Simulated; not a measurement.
# Ag2Zn4Ga2S8, a composed functional: a self-consistent calculation at fixed positions

Program: an electronic-structure code (development build), plane waves with its own PAW datasets. The cell is a known structure type with other elements put in, at an estimated volume. It was generated, and needn't be a real material.

## Input

Lengths are in Å, energies in eV and positions fractional. Keys for the starting density, mixing and convergence are left out.

```yaml
crystal:
  lattice:
    - [7.792281, 0.0, 0.0]
    - [0.0, 6.643375, 0.0]
    - [0.0, 0.0, 6.319794]
  atoms:
    - { symbol: Ag, position: [0.0, 0.33896, 0.50805] }
    - { symbol: Ag, position: [0.5, 0.66104, 0.00805] }
    - { symbol: Zn, position: [0.25226, 0.82638, 0.51089] }
    - { symbol: Zn, position: [0.24774, 0.17362, 0.01089] }
    - { symbol: Zn, position: [0.74774, 0.82638, 0.51089] }
    - { symbol: Zn, position: [0.75226, 0.17362, 0.01089] }
    - { symbol: Ga, position: [0.5, 0.32571, 0.50781] }
    - { symbol: Ga, position: [0.0, 0.67429, 0.00781] }
    - { symbol: S, position: [0.26431, 0.1725, 0.3949] }
    - { symbol: S, position: [0.23569, 0.8275, 0.8949] }
    - { symbol: S, position: [0.73569, 0.1725, 0.3949] }
    - { symbol: S, position: [0.76431, 0.8275, 0.8949] }
    - { symbol: S, position: [0.0, 0.6778, 0.3619] }
    - { symbol: S, position: [0.5, 0.3222, 0.8619] }
    - { symbol: S, position: [0.5, 0.6394, 0.3949] }
    - { symbol: S, position: [0.0, 0.3606, 0.8949] }
kpoints:
  mp_grid: { grid: [3, 3, 3], shift: [0.5, 0.5, 0.5] }
magnetization:
  spin_polarized: false
scf:
  occupations: { method: cold, width: 0.0418 }
  lower_state_search: "off"
hamiltonian:
  pseudopotentials: { kind: paw }
  xc: { exchange: { rpw86: 0.64, b88: 0.36 }, correlation: lda }
basis:
  ecutwfc: 420
```

## Result

- Free energy: -43982.3174 eV per cell, -2748.8948 eV per atom (its zero depends on the PAW datasets)
- Energy extrapolated to zero smearing: -43982.3174 eV per cell
- Valence electrons: 160
- k-points at the start of the run: 8
- Spin: not polarised

Electrons near each atom are the smooth valence density's integral over a sphere (radii in Å: Ag 1.40, Zn 1.40, Ga 1.40, S 1.32). The spheres may overlap, only waves up to 11 Å⁻¹ are summed, and the values aren't ionic charges.

| Atom | Electrons |
|---|---|
| Ag 1 | 18.23 |
| Ag 2 | 18.23 |
| Zn 3 | 11.25 |
| Zn 4 | 11.25 |
| Zn 5 | 11.25 |
| Zn 6 | 11.25 |
| Ga 7 | 12.57 |
| Ga 8 | 12.57 |
| S 9 | 5.53 |
| S 10 | 5.53 |
| S 11 | 5.53 |
| S 12 | 5.53 |
| S 13 | 5.54 |
| S 14 | 5.54 |
| S 15 | 5.54 |
| S 16 | 5.54 |

Long-wave Fourier components of the smooth valence density, as its integral over the cell times exp(-iG·r), in electrons:

| h k l | d, Å | Re | Im |
|---|---|---|---|
| 0 1 0 | 6.643 | -10.4 | 0.00 |
| 1 1 0 | 5.056 | 0.00 | -5.74 |
| 1 -1 0 | 5.056 | 0.00 | 5.74 |
| 1 0 1 | 4.908 | -7.11 | 0.16 |
| 1 0 -1 | 4.908 | -7.11 | -0.16 |
| 0 1 1 | 4.579 | 0.48 | 12.1 |
| 0 1 -1 | 4.579 | -0.48 | 12.1 |
| 1 1 1 | 3.948 | 5.41 | -0.34 |
| 1 1 -1 | 3.948 | 5.41 | 0.34 |
| 1 -1 1 | 3.948 | 5.41 | -0.34 |
| 1 -1 -1 | 3.948 | 5.41 | 0.34 |
| 2 0 0 | 3.896 | 12.2 | 0.00 |
| 2 1 0 | 3.361 | -52.4 | 0.00 |
| 2 -1 0 | 3.361 | -52.4 | 0.00 |

This state isn't known to be the ground state.
